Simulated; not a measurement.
# MnPtSb, PBE: a self-consistent calculation at fixed positions

Program: an electronic-structure code (development build), plane waves with its own PAW datasets. The cell is strained, with displaced atoms. It was generated, and needn't be a real material.

## Input

Lengths are in Å, energies in eV and positions fractional. Keys for the starting density, mixing and convergence are left out.

```yaml
crystal:
  lattice:
    - [-0.013204, 3.006922, 3.05529]
    - [3.1423, -0.064483, 3.10657]
    - [3.125868, 3.041769, -0.048051]
  atoms:
    - { symbol: Mn, position: [0.247251, 0.237492, 0.224715] }
    - { symbol: Pt, position: [0.454722, 0.572087, 0.545382] }
    - { symbol: Sb, position: [0.990007, 0.998811, 0.06178] }
kpoints:
  mp_grid: { grid: [5, 5, 5], shift: [0.5, 0.5, 0.0] }
magnetization:
  spin_polarized: false
scf:
  occupations: { method: fermi_dirac }
  lower_state_search: "off"
hamiltonian:
  pseudopotentials: { kind: paw }
  xc: pbe
basis:
  ecutwfc: 420
```

## Result

- Free energy: -22905.3229 eV per cell, -7635.1076 eV per atom (its zero depends on the PAW datasets)
- Energy extrapolated to zero smearing: -22905.2451 eV per cell
- Valence electrons: 48
- k-points at the start of the run: 63
- Spin: not polarised

Electrons near each atom are the smooth valence density's integral over a sphere (radii in Å: Mn 1.40, Pt 1.40, Sb 1.40). The spheres may overlap, only waves up to 11 Å⁻¹ are summed, and the values aren't ionic charges.

| Atom | Electrons |
|---|---|
| Mn 1 | 14.81 |
| Pt 2 | 16.92 |
| Sb 3 | 13.20 |

Long-wave Fourier components of the smooth valence density, as its integral over the cell times exp(-iG·r), in electrons:

| h k l | d, Å | Re | Im |
|---|---|---|---|
| 0 1 0 | 3.631 | -0.24 | -5.90 |
| 0 0 1 | 3.606 | -0.80 | -11.6 |
| 1 0 0 | 3.551 | -1.74 | -14.3 |
| 1 1 1 | 3.530 | -4.57 | 13.3 |
| 0 1 1 | 3.141 | 6.44 | -13.6 |
| 1 1 0 | 3.104 | 9.47 | -2.29 |
| 1 0 1 | 3.055 | 9.12 | -4.74 |
| 0 1 -1 | 2.213 | 21.8 | 0.61 |
| 1 2 1 | 2.208 | 18.5 | -5.16 |
| 1 0 -1 | 2.207 | 20.4 | 5.74 |
| 1 -1 0 | 2.200 | 20.2 | 4.87 |
| 1 1 2 | 2.180 | 17.7 | -5.85 |
| 2 1 1 | 2.143 | 20.7 | -0.62 |
| 0 2 1 | 1.898 | 0.66 | 10.1 |

This state isn't known to be the ground state.
